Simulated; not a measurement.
# Ni2O8Mn4, PBE +U: a self-consistent calculation at fixed positions

Program: an electronic-structure code (development build), plane waves with its own PAW datasets. The cell is a known structure type with other elements put in, at an estimated volume. It was generated, and needn't be a real material.

## Input

Lengths are in Å, energies in eV and positions fractional. Keys for the starting density, mixing and convergence are left out.

```yaml
crystal:
  lattice:
    - [0.0, 4.07985199, 4.07985199]
    - [4.07985199, 0.0, 4.07985199]
    - [4.07985199, 4.07985199, 0.0]
  atoms:
    - { symbol: Ni, position: [0.0, 0.0, 0.0], spin: 2.0 }
    - { symbol: Ni, position: [0.25, 0.25, 0.25], spin: 2.0 }
    - { symbol: O, position: [0.382, 0.382, 0.382], spin: 0.0 }
    - { symbol: O, position: [0.396, 0.868, 0.868], spin: 0.0 }
    - { symbol: O, position: [0.382, 0.382, 0.854], spin: 0.0 }
    - { symbol: O, position: [0.868, 0.396, 0.868], spin: 0.0 }
    - { symbol: O, position: [0.854, 0.382, 0.382], spin: 0.0 }
    - { symbol: O, position: [0.868, 0.868, 0.868], spin: 0.0 }
    - { symbol: O, position: [0.382, 0.854, 0.382], spin: 0.0 }
    - { symbol: O, position: [0.868, 0.868, 0.396], spin: 0.0 }
    - { symbol: Mn, position: [0.625, 0.625, 0.625], spin: 4.5 }
    - { symbol: Mn, position: [0.125, 0.625, 0.625], spin: 4.5 }
    - { symbol: Mn, position: [0.625, 0.625, 0.125], spin: 4.5 }
    - { symbol: Mn, position: [0.625, 0.125, 0.625], spin: 4.5 }
kpoints:
  mp_grid: { grid: [4, 4, 4], shift: [0.0, 0.0, 0.0] }
magnetization:
  spin_polarized: true
scf:
  occupations: { method: tetrahedron }
hamiltonian:
  pseudopotentials: { kind: paw }
  xc: pbe
  hubbard:
    projectors: all-electron-ortho-atomic
    sites:
      - { species: Mn, l: d, u_eff: 6.06 }
      - { species: Ni, l: d, u_eff: 2.47 }
basis:
  ecutwfc: 420
```

## Result

- Free energy: -31799.9423 eV per cell, -2271.4245 eV per atom (its zero depends on the PAW datasets)
- Valence electrons: 144
- k-points at the start of the run: 36 (the crystal's symmetry wasn't imposed)
- Spin: collinear
- Total spin moment of the cell: about 12.0 μB

Electrons near each atom are the smooth valence density's integral over a sphere (radii in Å: Ni 1.38, O 0.95, Mn 1.40). The spheres may overlap, only waves up to 11 Å⁻¹ are summed, and the values aren't ionic charges. The spin moments are the program's own, from other spheres that don't overlap.

| Atom | Electrons | Spin moment, μB |
|---|---|---|
| Ni 1 | 18.38 | -1.58 |
| Ni 2 | 18.38 | -1.58 |
| O 3 | 5.79 | -0.20 |
| O 4 | 5.79 | -0.20 |
| O 5 | 5.79 | -0.20 |
| O 6 | 5.79 | -0.20 |
| O 7 | 5.79 | -0.20 |
| O 8 | 5.79 | -0.20 |
| O 9 | 5.79 | -0.20 |
| O 10 | 5.79 | -0.20 |
| Mn 11 | 15.24 | 3.69 |
| Mn 12 | 15.24 | 3.69 |
| Mn 13 | 15.24 | 3.69 |
| Mn 14 | 15.24 | 3.69 |

Long-wave Fourier components of the smooth valence density, as its integral over the cell times exp(-iG·r), in electrons:

| h k l | d, Å | Re | Im |
|---|---|---|---|
| 0 0 1 | 4.711 | -3.99 | 3.99 |
| 0 1 0 | 4.711 | -3.99 | 3.99 |
| 1 0 0 | 4.711 | -3.99 | 3.99 |
| 1 1 1 | 4.711 | -3.99 | -3.99 |
| 0 1 -1 | 2.885 | 26.6 | 0.00 |
| 1 0 -1 | 2.885 | 26.6 | 0.00 |
| 1 1 2 | 2.885 | 26.6 | 0.00 |
| 1 2 1 | 2.885 | 26.6 | 0.00 |
| 1 -1 0 | 2.885 | 26.6 | 0.00 |
| 2 1 1 | 2.885 | 26.6 | 0.00 |
| 0 1 2 | 2.460 | 24.4 | 24.4 |
| 0 2 1 | 2.460 | 24.4 | 24.4 |
| 1 0 2 | 2.460 | 24.4 | 24.4 |
| 1 1 -1 | 2.460 | 24.4 | -24.4 |

This state isn't known to be the ground state.
